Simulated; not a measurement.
# S4Se2Si2, r2SCAN with spin-orbit coupling: a self-consistent calculation at fixed positions

Program: an electronic-structure code (development build), plane waves with its own PAW datasets. The cell is a known structure type with other elements put in, then strained and with its atoms displaced. It was generated, and needn't be a real material.

## Input

Lengths are in Å, energies in eV and positions fractional. Keys for the starting density, mixing and convergence are left out.

```yaml
crystal:
  lattice:
    - [1.683255, 2.915033, 0.000116]
    - [-1.677777, 2.911871, 0.005434]
    - [-0.024832, 0.014962, 15.666065]
  atoms:
    - { symbol: S, position: [0.980927, 0.015874, 0.132255] }
    - { symbol: S, position: [0.013775, 0.998107, 0.637917] }
    - { symbol: S, position: [0.023186, 0.995118, 0.338729] }
    - { symbol: S, position: [0.941716, 0.014183, 0.837226] }
    - { symbol: Se, position: [0.031814, 0.003489, 0.506039] }
    - { symbol: Se, position: [0.950692, 0.019502, 0.007124] }
    - { symbol: Si, position: [0.285075, 0.435438, 0.242739] }
    - { symbol: Si, position: [0.621806, 0.702251, 0.747746] }
kpoints:
  mp_grid: { grid: [6, 6, 2], shift: [0.0, 0.5, 0.0] }
magnetization:
  noncollinear: true
  spin_orbit: true
scf:
  occupations: { method: fermi_dirac }
hamiltonian:
  pseudopotentials: { kind: paw_fr }
  xc: r2scan
total_charge: -2
basis:
  ecutwfc: 500
```

## Result

- Free energy: -15829.9065 eV per cell, -1978.7383 eV per atom (its zero depends on the PAW datasets)
- Energy extrapolated to zero smearing: -15829.8534 eV per cell
- Valence electrons: 66
- k-points at the start of the run: 36
- Spin: spinor wavefunctions, with every site's spin moment under 0.01 μB

Electrons near each atom are the smooth valence density's integral over a sphere (radii in Å: S 1.32, Se 1.40, Si 1.40). The spheres may overlap, only waves up to 11 Å⁻¹ are summed, and the values aren't ionic charges.

| Atom | Electrons |
|---|---|
| S 1 | 5.84 |
| S 2 | 5.68 |
| S 3 | 5.53 |
| S 4 | 5.56 |
| Se 5 | 15.30 |
| Se 6 | 15.47 |
| Si 7 | 3.44 |
| Si 8 | 3.47 |

Long-wave Fourier components of the smooth valence density, as its integral over the cell times exp(-iG·r), in electrons:

| h k l | d, Å | Re | Im |
|---|---|---|---|
| 0 0 1 | 15.666 | 0.21 | 0.05 |
| 0 0 2 | 7.833 | 17.3 | -3.90 |
| 0 0 3 | 5.222 | 0.02 | -0.81 |
| 0 0 4 | 3.917 | 16.9 | -7.67 |
| 0 0 5 | 3.133 | -0.26 | -0.49 |
| 1 0 0 | 2.914 | 29.3 | 1.50 |
| 1 1 0 | 2.913 | 30.0 | -0.01 |
| 0 1 0 | 2.909 | 29.9 | -1.39 |
| 1 0 -1 | 2.866 | 1.68 | 6.70 |
| 1 1 1 | 2.865 | 1.35 | 4.68 |
| 1 0 1 | 2.864 | -2.26 | 5.68 |
| 1 1 -1 | 2.863 | -1.14 | 5.24 |
| 0 1 1 | 2.862 | -1.31 | -0.93 |
| 0 1 -1 | 2.858 | 1.20 | -1.93 |

This state isn't known to be the ground state.
